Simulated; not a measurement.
# Co2Sb2S2, r2SCAN: a self-consistent calculation at fixed positions

Program: an electronic-structure code (development build), plane waves with its own PAW datasets. The cell is strained, with displaced atoms. It was generated, and needn't be a real material.

## Input

Lengths are in Å, energies in eV and positions fractional. Keys for the starting density, mixing and convergence are left out.

```yaml
crystal:
  lattice:
    - [4.833872, 0.017144, 0.031585]
    - [0.020588, 5.742545, -0.035056]
    - [0.023385, -0.021613, 3.591636]
  atoms:
    - { symbol: Co, position: [0.276552, 0.991384, 0.009565] }
    - { symbol: Co, position: [0.710769, 0.481887, 0.492182] }
    - { symbol: Sb, position: [0.040439, 0.360742, 0.971612] }
    - { symbol: Sb, position: [0.949732, 0.889871, 0.528907] }
    - { symbol: S, position: [0.457278, 0.640046, 0.021331] }
    - { symbol: S, position: [0.542085, 0.159966, 0.476628] }
kpoints:
  mp_grid: { grid: [4, 3, 5], shift: [0.0, 0.0, 0.5] }
magnetization:
  spin_polarized: false
scf:
  occupations: { method: methfessel_paxton, width: 0.0175 }
  lower_state_search: "off"
hamiltonian:
  pseudopotentials: { kind: paw }
  xc: r2scan
basis:
  ecutwfc: 500
```

## Result

- Free energy: -25074.5301 eV per cell, -4179.0884 eV per atom (its zero depends on the PAW datasets)
- Energy extrapolated to zero smearing: -25074.5301 eV per cell
- Valence electrons: 76
- k-points at the start of the run: 31
- Spin: not polarised

Electrons near each atom are the smooth valence density's integral over a sphere (radii in Å: Co 1.39, Sb 1.40, S 1.32). The spheres may overlap, only waves up to 11 Å⁻¹ are summed, and the values aren't ionic charges.

| Atom | Electrons |
|---|---|
| Co 1 | 17.25 |
| Co 2 | 17.37 |
| Sb 3 | 13.27 |
| Sb 4 | 13.25 |
| S 5 | 5.50 |
| S 6 | 5.67 |

Long-wave Fourier components of the smooth valence density, as the integral over the cell of the density times exp(-iG·r), in electrons:

| h k l | d, Å | Re | Im |
|---|---|---|---|
| 0 1 0 | 5.742 | 1.21 | -2.89 |
| 1 0 0 | 4.833 | 8.22 | 0.43 |
| 1 1 0 | 3.711 | 2.29 | -22.8 |
| 1 -1 0 | 3.685 | 2.82 | -21.0 |
| 0 0 1 | 3.591 | 0.01 | 1.15 |
| 0 1 -1 | 3.062 | 9.74 | -6.13 |
| 0 1 1 | 3.028 | 9.96 | -5.92 |
| 1 0 1 | 2.901 | 0.91 | -26.5 |
| 0 2 0 | 2.871 | 23.0 | 16.4 |
| 1 0 -1 | 2.865 | 1.36 | -33.9 |
| 1 -1 1 | 2.595 | -14.0 | 13.8 |
| 1 1 1 | 2.583 | -14.9 | -15.1 |
| 1 1 -1 | 2.578 | -11.9 | -13.8 |
| 1 -1 -1 | 2.549 | -10.1 | 11.7 |

This state isn't known to be the ground state. Spin polarisation was switched off, and a magnetic state may lie much lower.
